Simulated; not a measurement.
# S8Sm4Cu4, PBE: a self-consistent calculation at fixed positions

Program: an electronic-structure code (development build), plane waves with its own PAW datasets. The cell matches entry 1534063 of the Crystallography Open Database, at 1.005 times its volume per atom.

## Input

Lengths are in Å, energies in eV and positions fractional. Keys for the starting density, mixing and convergence are left out.

```yaml
crystal:
  lattice:
    - [6.48240717, 0.0, 0.0]
    - [0.0, 7.12018027, 0.0]
    - [-0.98653993, 0.0, 6.71898523]
  atoms:
    - { symbol: S, position: [0.57828, 0.27193, 0.0003] }
    - { symbol: S, position: [0.42172, 0.77193, 0.4997] }
    - { symbol: S, position: [0.42172, 0.72807, 0.9997] }
    - { symbol: S, position: [0.57828, 0.22807, 0.5003] }
    - { symbol: Sm, position: [0.30683, 0.05142, 0.19725], spin: 5.0 }
    - { symbol: Sm, position: [0.69317, 0.55142, 0.30275], spin: 5.0 }
    - { symbol: Sm, position: [0.69317, 0.94858, 0.80275], spin: 5.0 }
    - { symbol: Sm, position: [0.30683, 0.44858, 0.69725], spin: 5.0 }
    - { symbol: S, position: [0.08924, 0.38443, 0.28228] }
    - { symbol: S, position: [0.91076, 0.88443, 0.21772] }
    - { symbol: S, position: [0.91076, 0.61557, 0.71772] }
    - { symbol: S, position: [0.08924, 0.11557, 0.78228] }
    - { symbol: Cu, position: [0.08809, 0.65574, 0.06171], spin: 1.0 }
    - { symbol: Cu, position: [0.91191, 0.15574, 0.43829], spin: 1.0 }
    - { symbol: Cu, position: [0.91191, 0.34426, 0.93829], spin: 1.0 }
    - { symbol: Cu, position: [0.08809, 0.84426, 0.56171], spin: 1.0 }
kpoints:
  mp_grid: { grid: [3, 3, 3], shift: [0.0, 0.0, 0.5] }
magnetization:
  spin_polarized: true
scf:
  occupations: { method: methfessel_paxton, width: 0.0705 }
  lower_state_search: "off"
hamiltonian:
  pseudopotentials: { kind: paw }
  xc: pbe
total_charge: 1
basis:
  ecutwfc: 420
```

## Result

- Free energy: -66725.6810 eV per cell, -4170.3551 eV per atom (its zero depends on the PAW datasets)
- Energy extrapolated to zero smearing: -66725.6766 eV per cell
- Valence electrons: 187
- k-points at the start of the run: 10
- Spin: collinear
- Total spin moment of the cell: about 19.4 μB

Electrons near each atom are the smooth valence density's integral over a sphere (radii in Å: S 1.32, Sm 1.40, Cu 1.40). The spheres may overlap, only waves up to 11 Å⁻¹ are summed, and the values aren't ionic charges. The spin moments are the program's own, from other spheres that don't overlap.

| Atom | Electrons | Spin moment, μB |
|---|---|---|
| S 1 | 5.39 | -0.15 |
| S 2 | 5.39 | -0.15 |
| S 3 | 5.39 | -0.15 |
| S 4 | 5.39 | -0.15 |
| Sm 5 | 13.65 | 5.24 |
| Sm 6 | 13.65 | 5.24 |
| Sm 7 | 13.65 | 5.24 |
| Sm 8 | 13.65 | 5.24 |
| S 9 | 5.39 | -0.12 |
| S 10 | 5.39 | -0.12 |
| S 11 | 5.39 | -0.12 |
| S 12 | 5.39 | -0.12 |
| Cu 13 | 18.61 | -0.15 |
| Cu 14 | 18.61 | -0.15 |
| Cu 15 | 18.61 | -0.15 |
| Cu 16 | 18.61 | -0.15 |

Long-wave Fourier components of the smooth valence density, as its integral over the cell times exp(-iG·r), in electrons:

| h k l | d, Å | Re | Im |
|---|---|---|---|
| 1 0 0 | 6.414 | 40.6 | 0.00 |
| 0 1 1 | 4.887 | -19.8 | 0.00 |
| 0 1 -1 | 4.887 | -19.8 | 0.00 |
| 1 1 0 | 4.765 | 17.3 | 0.00 |
| 1 -1 0 | 4.765 | -17.3 | 0.00 |
| 1 1 -1 | 4.101 | -5.51 | 0.00 |
| 1 -1 -1 | 4.101 | -5.51 | 0.00 |
| 1 1 1 | 3.703 | -50.8 | 0.00 |
| 1 -1 1 | 3.703 | -50.8 | 0.00 |
| 0 2 0 | 3.560 | -3.02 | 0.00 |
| 0 0 2 | 3.360 | 14.3 | 0.00 |
| 2 0 0 | 3.207 | 10.6 | 0.00 |
| 1 0 -2 | 3.171 | 67.3 | 0.00 |
| 0 2 1 | 3.146 | -30.3 | 0.00 |

This state isn't known to be the ground state. An open f shell has many self-consistent states, and a run often ends in a higher one.
